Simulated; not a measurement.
# Yb2MnH6, a composed functional: a self-consistent calculation at fixed positions

Program: an electronic-structure code (development build), plane waves with its own PAW datasets. The cell is a known structure type with other elements put in, at an estimated volume. It was generated, and needn't be a real material.

## Input

Lengths are in Å, energies in eV and positions fractional. Keys for the starting density, mixing and convergence are left out.

```yaml
crystal:
  lattice:
    - [5.15136597, 0.0, 0.0]
    - [-2.57568299, 4.46121665, 0.0]
    - [0.0, 0.0, 3.83612349]
  atoms:
    - { symbol: Yb, position: [0.3333, 0.6667, 0.2641] }
    - { symbol: Yb, position: [0.6667, 0.3333, 0.7359] }
    - { symbol: Mn, position: [0.0, 0.0, 0.0] }
    - { symbol: H, position: [0.8221, 0.1779, 0.243] }
    - { symbol: H, position: [0.8221, 0.6442, 0.243] }
    - { symbol: H, position: [0.3558, 0.1779, 0.243] }
    - { symbol: H, position: [0.1779, 0.8221, 0.757] }
    - { symbol: H, position: [0.6442, 0.8221, 0.757] }
    - { symbol: H, position: [0.1779, 0.3558, 0.757] }
kpoints:
  mp_grid: { grid: [4, 4, 5], shift: [0.0, 0.0, 0.5] }
magnetization:
  spin_polarized: false
scf:
  occupations: { method: gaussian, width: 0.0123 }
  lower_state_search: standard
hamiltonian:
  pseudopotentials: { kind: paw }
  xc: { exchange: r2scan, correlation: pbesol }
basis:
  ecutwfc: 500
```

## Result

- Free energy: -31643.2697 eV per cell, -3515.9189 eV per atom (its zero depends on the PAW datasets)
- Energy extrapolated to zero smearing: -31643.2688 eV per cell
- Valence electrons: 69
- k-points at the start of the run: 27
- Spin: not polarised

Electrons near each atom are the smooth valence density's integral over a sphere (radii in Å: Yb 1.40, Mn 1.40, H 0.66). The spheres may overlap, only waves up to 11 Å⁻¹ are summed, and the values aren't ionic charges.

| Atom | Electrons |
|---|---|
| Yb 1 | 22.01 |
| Yb 2 | 22.01 |
| Mn 3 | 14.57 |
| H 4 | 0.68 |
| H 5 | 0.68 |
| H 6 | 0.68 |
| H 7 | 0.68 |
| H 8 | 0.68 |
| H 9 | 0.68 |

Long-wave Fourier components of the smooth valence density, as its integral over the cell times exp(-iG·r), in electrons:

| h k l | d, Å | Re | Im |
|---|---|---|---|
| 0 1 0 | 4.461 | -6.63 | 0.00 |
| 1 0 0 | 4.461 | -6.63 | 0.00 |
| 1 -1 0 | 4.461 | -6.65 | 0.00 |
| 0 0 1 | 3.836 | 8.84 | 0.00 |
| 0 1 1 | 2.909 | 38.0 | 0.00 |
| 0 1 -1 | 2.909 | -14.8 | 0.00 |
| 1 0 1 | 2.909 | -14.8 | 0.00 |
| 1 0 -1 | 2.909 | 38.0 | 0.00 |
| 1 -1 1 | 2.909 | 38.0 | 0.00 |
| 1 -1 -1 | 2.909 | -14.8 | 0.00 |
| 1 1 0 | 2.576 | 37.9 | 0.00 |
| 1 -2 0 | 2.576 | 37.9 | 0.00 |
| 2 -1 0 | 2.576 | 37.9 | 0.00 |
| 0 2 0 | 2.231 | -6.76 | 0.00 |

This state isn't known to be the ground state.
